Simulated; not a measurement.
# BiKS2, r2SCAN: a self-consistent calculation at fixed positions

Program: an electronic-structure code (development build), plane waves with its own PAW datasets. The cell is a known structure type with other elements put in, at an estimated volume, with no exact symmetry. It was generated, and needn't be a real material.

## Input

Lengths are in Å, energies in eV and positions fractional. Keys for the starting density, mixing and convergence are left out.

```yaml
crystal:
  lattice:
    - [4.16108716, -0.00176062, 0.00160241]
    - [-2.0820679, 3.60743705, -0.00053447]
    - [-2.07816735, 1.20361727, 7.50305954]
  atoms:
    - { symbol: Bi, position: [0.467749, 0.448422, 0.499308] }
    - { symbol: K, position: [0.9855, 0.989858, 0.997612] }
    - { symbol: S, position: [0.245727, 0.78125, 0.704947] }
    - { symbol: S, position: [0.764273, 0.252934, 0.286658] }
kpoints:
  mp_grid: { grid: [5, 5, 3], shift: [0.0, 0.0, 0.5] }
magnetization:
  spin_polarized: false
scf:
  occupations: { method: fermi_dirac, width: 0.0921 }
  lower_state_search: "off"
hamiltonian:
  pseudopotentials: { kind: paw }
  xc: r2scan
basis:
  ecutwfc: 500
```

## Result

- Free energy: -15768.8341 eV per cell, -3942.2085 eV per atom (its zero depends on the PAW datasets)
- Energy extrapolated to zero smearing: -15768.8341 eV per cell
- Valence electrons: 36
- k-points at the start of the run: 38
- Spin: not polarised

Electrons near each atom are the smooth valence density's integral over a sphere (radii in Å: Bi 1.40, K 1.40, S 1.32). The spheres may overlap, only waves up to 11 Å⁻¹ are summed, and the values aren't ionic charges.

| Atom | Electrons |
|---|---|
| Bi 1 | 12.59 |
| K 2 | 7.84 |
| S 3 | 5.29 |
| S 4 | 5.27 |

Long-wave Fourier components of the smooth valence density, as the integral over the cell of the density times exp(-iG·r), in electrons:

| h k l | d, Å | Re | Im |
|---|---|---|---|
| 0 0 1 | 7.504 | -7.97 | -0.02 |
| 0 0 2 | 3.752 | 9.11 | -0.07 |
| 0 1 0 | 3.561 | -2.28 | -2.52 |
| 1 -1 -1 | 3.560 | -2.54 | 1.22 |
| 1 0 0 | 3.558 | -2.80 | -1.28 |
| 0 1 1 | 3.435 | 7.61 | 3.83 |
| 1 -1 0 | 3.434 | 7.99 | -1.41 |
| 1 0 -1 | 3.431 | 7.92 | 2.55 |
| 0 1 -1 | 3.036 | 17.7 | 1.99 |
| 1 0 1 | 3.035 | 18.0 | 2.11 |
| 1 -1 -2 | 3.035 | 18.1 | -0.90 |
| 1 -1 1 | 2.815 | -0.70 | 1.24 |
| 0 1 2 | 2.815 | -0.29 | -2.05 |
| 1 0 -2 | 2.812 | -0.40 | -1.29 |

This state isn't known to be the ground state.
